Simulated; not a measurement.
# Al2N6Ti8, r2SCAN: a self-consistent calculation at fixed positions

Program: an electronic-structure code (development build), plane waves with its own PAW datasets. The cell is strained, with displaced atoms. It was generated, and needn't be a real material.

## Input

Lengths are in Å, energies in eV and positions fractional. Keys for the starting density, mixing and convergence are left out.

```yaml
crystal:
  lattice:
    - [1.472659, 2.527752, 0.046076]
    - [-1.507264, 2.547731, 0.043344]
    - [0.02137, 0.403831, 23.580496]
  atoms:
    - { symbol: Al, position: [0.326499, 0.347409, 0.248378] }
    - { symbol: Al, position: [0.659702, 0.612585, 0.742664] }
    - { symbol: "N", position: [0.0197, 0.002907, 0.001883] }
    - { symbol: "N", position: [0.017927, 0.034138, 0.498496] }
    - { symbol: Ti, position: [0.01068, 0.051452, 0.155776] }
    - { symbol: Ti, position: [0.048427, 0.972422, 0.658285] }
    - { symbol: Ti, position: [0.03488, 0.043375, 0.345448] }
    - { symbol: Ti, position: [0.949674, 0.962339, 0.845141] }
    - { symbol: Ti, position: [0.268802, 0.353159, 0.055801] }
    - { symbol: Ti, position: [0.646788, 0.708514, 0.552092] }
    - { symbol: Ti, position: [0.348588, 0.347215, 0.449555] }
    - { symbol: Ti, position: [0.720374, 0.567647, 0.950076] }
    - { symbol: "N", position: [0.719518, 0.613387, 0.106055] }
    - { symbol: "N", position: [0.305617, 0.355649, 0.611556] }
    - { symbol: "N", position: [0.689735, 0.649956, 0.393951] }
    - { symbol: "N", position: [0.351658, 0.317214, 0.902769] }
kpoints:
  mp_grid: { grid: [7, 7, 1], shift: [0.5, 0.0, 0.0] }
magnetization:
  spin_polarized: false
scf:
  occupations: { method: fermi_dirac }
  lower_state_search: "off"
hamiltonian:
  pseudopotentials: { kind: paw }
  xc: r2scan
basis:
  ecutwfc: 500
```

## Result

- Free energy: -23448.2285 eV per cell, -1465.5143 eV per atom (its zero depends on the PAW datasets)
- Energy extrapolated to zero smearing: -23448.1502 eV per cell
- Valence electrons: 132
- k-points at the start of the run: 25
- Spin: not polarised

Electrons near each atom are the smooth valence density's integral over a sphere (radii in Å: Al 1.40, N 1.02, Ti 1.40). The spheres may overlap, only waves up to 11 Å⁻¹ are summed, and the values aren't ionic charges.

| Atom | Electrons |
|---|---|
| Al 1 | 2.21 |
| Al 2 | 2.27 |
| N 3 | 5.15 |
| N 4 | 5.15 |
| Ti 5 | 11.58 |
| Ti 6 | 11.67 |
| Ti 7 | 11.44 |
| Ti 8 | 11.14 |
| Ti 9 | 11.97 |
| Ti 10 | 11.48 |
| Ti 11 | 11.76 |
| Ti 12 | 12.04 |
| N 13 | 5.23 |
| N 14 | 5.09 |
| N 15 | 5.11 |
| N 16 | 5.13 |

Long-wave Fourier components of the smooth valence density, as the integral over the cell of the density times exp(-iG·r), in electrons:

| h k l | d, Å | Re | Im |
|---|---|---|---|
| 0 0 1 | 23.570 | 0.22 | -0.38 |
| 0 0 2 | 11.785 | 28.2 | -1.16 |
| 0 0 3 | 7.857 | 0.95 | -1.29 |
| 0 0 4 | 5.892 | -21.5 | 2.21 |
| 0 0 5 | 4.714 | -2.14 | 0.29 |
| 0 0 6 | 3.928 | 14.0 | 0.60 |
| 0 0 7 | 3.367 | -2.39 | 1.74 |
| 0 0 8 | 2.946 | -9.56 | 1.32 |
| 0 0 9 | 2.619 | -0.68 | -0.32 |
| 0 1 0 | 2.585 | 8.18 | -4.22 |
| 0 1 1 | 2.574 | -10.1 | -2.42 |
| 0 1 -1 | 2.565 | 1.88 | -4.27 |
| 1 0 0 | 2.554 | 16.4 | -2.17 |
| 1 0 1 | 2.545 | 2.68 | 1.81 |

This state isn't known to be the ground state.
